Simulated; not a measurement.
# Bi2Cd2Zr2Se4, PBE: a self-consistent calculation at fixed positions

Program: an electronic-structure code (development build), plane waves with its own PAW datasets. The cell is a known structure type with other elements put in, at an estimated volume. It was generated, and needn't be a real material.

## Input

Lengths are in Å, energies in eV and positions fractional. Keys for the starting density, mixing and convergence are left out.

```yaml
crystal:
  lattice:
    - [0.0, 3.921893, 0.0]
    - [6.389449, -1.960947, 0.0]
    - [0.146463, 0.0, -9.535103]
  atoms:
    - { symbol: Bi, position: [0.28679, 0.57358, 0.31286] }
    - { symbol: Bi, position: [0.71321, 0.42642, 0.68714] }
    - { symbol: Cd, position: [0.0, 0.0, 0.5] }
    - { symbol: Cd, position: [0.0, 0.0, 0.0] }
    - { symbol: Zr, position: [0.36088, 0.72176, 0.9234] }
    - { symbol: Zr, position: [0.63912, 0.27824, 0.0766] }
    - { symbol: Se, position: [0.92128, 0.84256, 0.25835] }
    - { symbol: Se, position: [0.07872, 0.15744, 0.74165] }
    - { symbol: Se, position: [0.35803, 0.71606, 0.55798] }
    - { symbol: Se, position: [0.64197, 0.28394, 0.44202] }
kpoints:
  mp_grid: { grid: [5, 3, 2], shift: [0.5, 0.0, 0.5] }
magnetization:
  spin_polarized: false
scf:
  occupations: { method: gaussian, width: 0.102 }
  lower_state_search: "off"
hamiltonian:
  pseudopotentials: { kind: paw }
  xc: pbe
basis:
  ecutwfc: 420
```

## Result

- Free energy: -71540.9433 eV per cell, -7154.0943 eV per atom (its zero depends on the PAW datasets)
- Energy extrapolated to zero smearing: -71540.9194 eV per cell
- Valence electrons: 158
- k-points at the start of the run: 15
- Spin: not polarised

Electrons near each atom are the smooth valence density's integral over a sphere (radii in Å: Bi 1.40, Cd 1.40, Zr 1.40, Se 1.40). The spheres may overlap, only waves up to 11 Å⁻¹ are summed, and the values aren't ionic charges.

| Atom | Electrons |
|---|---|
| Bi 1 | 12.95 |
| Bi 2 | 12.95 |
| Cd 3 | 18.94 |
| Cd 4 | 19.19 |
| Zr 5 | 9.84 |
| Zr 6 | 9.84 |
| Se 7 | 15.19 |
| Se 8 | 15.19 |
| Se 9 | 15.22 |
| Se 10 | 15.22 |

Long-wave Fourier components of the smooth valence density, as its integral over the cell times exp(-iG·r), in electrons:

| h k l | d, Å | Re | Im |
|---|---|---|---|
| 0 0 1 | 9.535 | -21.3 | 0.00 |
| 0 1 0 | 6.389 | 19.7 | 0.00 |
| 0 1 1 | 5.346 | 24.9 | 0.00 |
| 0 1 -1 | 5.270 | -4.83 | 0.00 |
| 0 0 2 | 4.768 | 21.3 | 0.00 |
| 0 1 2 | 3.849 | 20.0 | 0.00 |
| 0 1 -2 | 3.793 | 28.2 | 0.00 |
| 1 -1 0 | 3.749 | 23.1 | 0.00 |
| 1 0 0 | 3.749 | 23.1 | 0.00 |
| 1 0 1 | 3.495 | 13.1 | 0.00 |
| 1 -1 -1 | 3.495 | 13.1 | 0.00 |
| 1 0 -1 | 3.484 | 0.45 | 0.00 |
| 1 -1 1 | 3.484 | 0.46 | 0.00 |
| 0 2 0 | 3.194 | -3.10 | 0.00 |

This state isn't known to be the ground state.
